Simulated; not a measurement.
# In2N2Ho6, PBE: a self-consistent calculation at fixed positions

Program: an electronic-structure code (development build), plane waves with its own PAW datasets. The cell is a slab in vacuum. It was generated, and needn't be a real material.

## Input

Lengths are in Å, energies in eV and positions fractional. Keys for the starting density, mixing and convergence are left out.

```yaml
crystal:
  lattice:
    - [4.646941, 0.0, 0.0]
    - [0.054729, -4.80518, 0.0]
    - [0.0, 0.0, 17.175506]
  atoms:
    - { symbol: In, position: [0.023151, 0.976417, 0.069939] }
    - { symbol: In, position: [0.022346, 0.00123, 0.353735] }
    - { symbol: "N", position: [0.500288, 0.494994, 0.20824] }
    - { symbol: "N", position: [0.52213, 0.465527, 0.491806] }
    - { symbol: Ho, position: [0.499339, 0.485069, 0.069801] }
    - { symbol: Ho, position: [0.502273, 0.482882, 0.350602] }
    - { symbol: Ho, position: [0.502611, 0.991325, 0.209123] }
    - { symbol: Ho, position: [0.525729, 0.987421, 0.485432] }
    - { symbol: Ho, position: [0.997794, 0.487949, 0.206927] }
    - { symbol: Ho, position: [0.034258, 0.488416, 0.48965] }
kpoints:
  mp_grid: { grid: [4, 4, 1], shift: [0.5, 0.0, 0.0] }
magnetization:
  spin_polarized: false
scf:
  occupations: { method: fermi_dirac }
  lower_state_search: "off"
hamiltonian:
  pseudopotentials: { kind: paw }
  xc: pbe
basis:
  ecutwfc: 420
```

## Result

- Free energy: -79871.7323 eV per cell, -7987.1732 eV per atom (its zero depends on the PAW datasets)
- Energy extrapolated to zero smearing: -79869.7832 eV per cell
- Valence electrons: 162
- k-points at the start of the run: 8
- Spin: not polarised

Electrons near each atom are the smooth valence density's integral over a sphere (radii in Å: In 1.40, N 1.02, Ho 1.40). The spheres may overlap, only waves up to 11 Å⁻¹ are summed, and the values aren't ionic charges.

| Atom | Electrons |
|---|---|
| In 1 | 11.49 |
| In 2 | 11.59 |
| N 3 | 4.88 |
| N 4 | 4.81 |
| Ho 5 | 18.96 |
| Ho 6 | 19.04 |
| Ho 7 | 19.05 |
| Ho 8 | 19.05 |
| Ho 9 | 19.11 |
| Ho 10 | 19.09 |

Long-wave Fourier components of the smooth valence density, as the integral over the cell of the density times exp(-iG·r), in electrons:

| h k l | d, Å | Re | Im |
|---|---|---|---|
| 0 0 1 | 17.175 | -23.7 | -89.2 |
| 0 0 2 | 8.588 | 16.6 | -9.48 |
| 0 0 3 | 5.725 | -34.3 | -18.8 |
| 0 1 0 | 4.805 | -22.4 | -3.40 |
| 1 0 0 | 4.647 | -22.7 | -2.51 |
| 0 1 1 | 4.628 | -1.34 | 14.2 |
| 0 1 -1 | 4.628 | 2.77 | -10.6 |
| 1 0 1 | 4.485 | 0.34 | 13.2 |
| 1 0 -1 | 4.485 | 2.42 | -13.7 |
| 0 0 4 | 4.294 | 27.1 | 3.28 |
| 0 1 2 | 4.193 | -1.36 | 2.10 |
| 0 1 -2 | 4.193 | -4.15 | -2.00 |
| 1 0 2 | 4.087 | -2.07 | -1.94 |
| 1 0 -2 | 4.087 | -2.33 | -0.78 |

This state isn't known to be the ground state. Spin polarisation was switched off, and a magnetic state may lie much lower.
